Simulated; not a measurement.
# Mg2Mo2N4ClLuO4Bi2, revPBE: a self-consistent calculation at fixed positions

Program: an electronic-structure code (development build), plane waves with its own PAW datasets. The cell is a stack of two films. It was generated, and needn't be a real material.

## Input

Lengths are in Å, energies in eV and positions fractional. Keys for the starting density, mixing and convergence are left out.

```yaml
crystal:
  lattice:
    - [3.333426, -0.010481, 0.006607]
    - [-0.030203, 9.601889, 0.065237]
    - [0.01366, 0.046804, 7.164397]
  atoms:
    - { symbol: Mg, position: [0.211123, 0.655874, 0.052881] }
    - { symbol: Mg, position: [0.214132, 0.168477, 0.064267] }
    - { symbol: Mo, position: [0.709779, 0.404281, 0.178716] }
    - { symbol: Mo, position: [0.202637, 0.884801, 0.295448] }
    - { symbol: "N", position: [0.685752, 0.795536, 0.139937] }
    - { symbol: "N", position: [0.224667, 0.279564, 0.292174] }
    - { symbol: "N", position: [0.66365, 0.01463, 0.200733] }
    - { symbol: "N", position: [0.255397, 0.514639, 0.290249] }
    - { symbol: Cl, position: [0.494379, 0.156684, 0.4937] }
    - { symbol: Lu, position: [0.51611, 0.633888, 0.495424] }
    - { symbol: O, position: [0.518284, 0.494897, 0.777953] }
    - { symbol: O, position: [0.035132, 0.48196, 0.455699] }
    - { symbol: O, position: [0.570019, 0.782385, 0.771539] }
    - { symbol: O, position: [0.013047, 0.797798, 0.479039] }
    - { symbol: Bi, position: [0.987694, 0.347986, 0.790301] }
    - { symbol: Bi, position: [0.047093, 0.917, 0.792412] }
kpoints:
  mp_grid: { grid: [5, 2, 3], shift: [0.0, 0.5, 0.5] }
magnetization:
  spin_polarized: false
scf:
  occupations: { method: fermi_dirac }
  lower_state_search: "off"
hamiltonian:
  pseudopotentials: { kind: paw }
  xc: revpbe
basis:
  ecutwfc: 420
```

## Result

- Free energy: -58219.0056 eV per cell, -3638.6879 eV per atom (its zero depends on the PAW datasets)
- Energy extrapolated to zero smearing: -58218.8707 eV per cell
- Valence electrons: 154
- k-points at the start of the run: 15
- Spin: not polarised

Electrons near each atom are the smooth valence density's integral over a sphere (radii in Å: Mg 1.40, Mo 1.40, N 1.02, Cl 1.28, Lu 1.40, O 0.95, Bi 1.40). The spheres may overlap, only waves up to 11 Å⁻¹ are summed, and the values aren't ionic charges.

| Atom | Electrons |
|---|---|
| Mg 1 | 9.10 |
| Mg 2 | 9.33 |
| Mo 3 | 12.75 |
| Mo 4 | 13.57 |
| N 5 | 4.73 |
| N 6 | 4.74 |
| N 7 | 4.65 |
| N 8 | 5.31 |
| Cl 9 | 6.16 |
| Lu 10 | 23.26 |
| O 11 | 5.65 |
| O 12 | 5.84 |
| O 13 | 5.71 |
| O 14 | 5.97 |
| Bi 15 | 12.92 |
| Bi 16 | 12.87 |

Long-wave Fourier components of the smooth valence density, as its integral over the cell times exp(-iG·r), in electrons:

| h k l | d, Å | Re | Im |
|---|---|---|---|
| 0 1 0 | 9.601 | -18.1 | 19.0 |
| 0 0 1 | 7.164 | -10.7 | -13.5 |
| 0 1 1 | 5.779 | 10.8 | -17.2 |
| 0 1 -1 | 5.705 | 12.2 | -18.4 |
| 0 2 0 | 4.801 | -3.03 | 9.15 |
| 0 2 1 | 4.013 | -8.24 | 12.7 |
| 0 2 -1 | 3.964 | 3.76 | 15.7 |
| 0 0 2 | 3.582 | -5.83 | 2.47 |
| 0 1 2 | 3.371 | -16.5 | 14.3 |
| 0 1 -2 | 3.341 | -8.11 | 12.2 |
| 1 0 0 | 3.333 | -4.03 | -13.8 |
| 0 3 0 | 3.200 | 0.22 | 8.23 |
| 1 -1 0 | 3.155 | 11.8 | 5.41 |
| 1 1 0 | 3.143 | 15.5 | -18.8 |

This state isn't known to be the ground state.
